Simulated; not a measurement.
# Zr2Os2, HSE06: a self-consistent calculation at fixed positions

Program: an electronic-structure code (development build), plane waves with its own PAW datasets. The cell is strained, with displaced atoms. It was generated, and needn't be a real material.

## Input

Lengths are in Å, energies in eV and positions fractional. Keys for the starting density, mixing and convergence are left out.

```yaml
crystal:
  lattice:
    - [6.501822, -0.154634, -0.096605]
    - [-0.077317, 3.243027, -0.051365]
    - [-0.048302, -0.051365, 3.324541]
  atoms:
    - { symbol: Zr, position: [0.243923, 0.472419, 0.479657] }
    - { symbol: Zr, position: [0.744674, 0.456863, 0.516642] }
    - { symbol: Os, position: [0.984557, 0.98497, 0.0233], spin: 2.0 }
    - { symbol: Os, position: [0.511126, 0.994169, 0.022768], spin: 2.0 }
kpoints:
  mp_grid: { grid: [2, 3, 3], shift: [0, 0, 0] }
magnetization:
  spin_polarized: true
scf:
  occupations: { method: fermi_dirac }
hamiltonian:
  pseudopotentials: { kind: paw }
  xc: hse06
basis:
  ecutwfc: 420
```

## Result

The hybrid ran on the mesh above. Its free energy and density were then corrected to a 3×6×5 mesh, by adding the change that a PBE run showed between the two meshes.

- Free energy: -31146.4608 eV per cell, -7786.6152 eV per atom (its zero depends on the PAW datasets)
- Valence electrons: 56
- k-points at the start of the run: 10
- Spin: collinear, with every site's spin moment under 0.01 μB

Electrons near each atom are the smooth valence density's integral over a sphere (radii in Å: Zr 1.40, Os 1.40). The spheres may overlap, only waves up to 11 Å⁻¹ are summed, and the values aren't ionic charges.

| Atom | Electrons |
|---|---|
| Zr 1 | 10.10 |
| Zr 2 | 10.31 |
| Os 3 | 14.95 |
| Os 4 | 14.95 |

Long-wave Fourier components of the smooth valence density, as its integral over the cell times exp(-iG·r), in electrons:

| h k l | d, Å | Re | Im |
|---|---|---|---|
| 1 0 0 | 6.494 | 0.02 | 2.37 |
| 0 0 1 | 3.322 | 6.81 | -3.10 |
| 2 0 0 | 3.247 | 6.50 | -0.42 |
| 0 1 0 | 3.239 | 7.13 | -1.59 |
| 1 0 -1 | 2.995 | 1.09 | 1.52 |
| 1 -1 0 | 2.956 | -0.54 | 1.05 |
| 1 0 1 | 2.922 | -1.16 | 1.33 |
| 1 1 0 | 2.844 | 0.36 | 2.03 |
| 2 0 -1 | 2.358 | 21.3 | 2.75 |
| 0 1 -1 | 2.358 | 21.2 | 4.52 |
| 2 -1 0 | 2.351 | 21.4 | -1.75 |
| 2 0 1 | 2.288 | 20.3 | -0.83 |
| 0 1 1 | 2.283 | 20.3 | 0.80 |
| 2 1 0 | 2.240 | 19.3 | 3.31 |

This state isn't known to be the ground state.
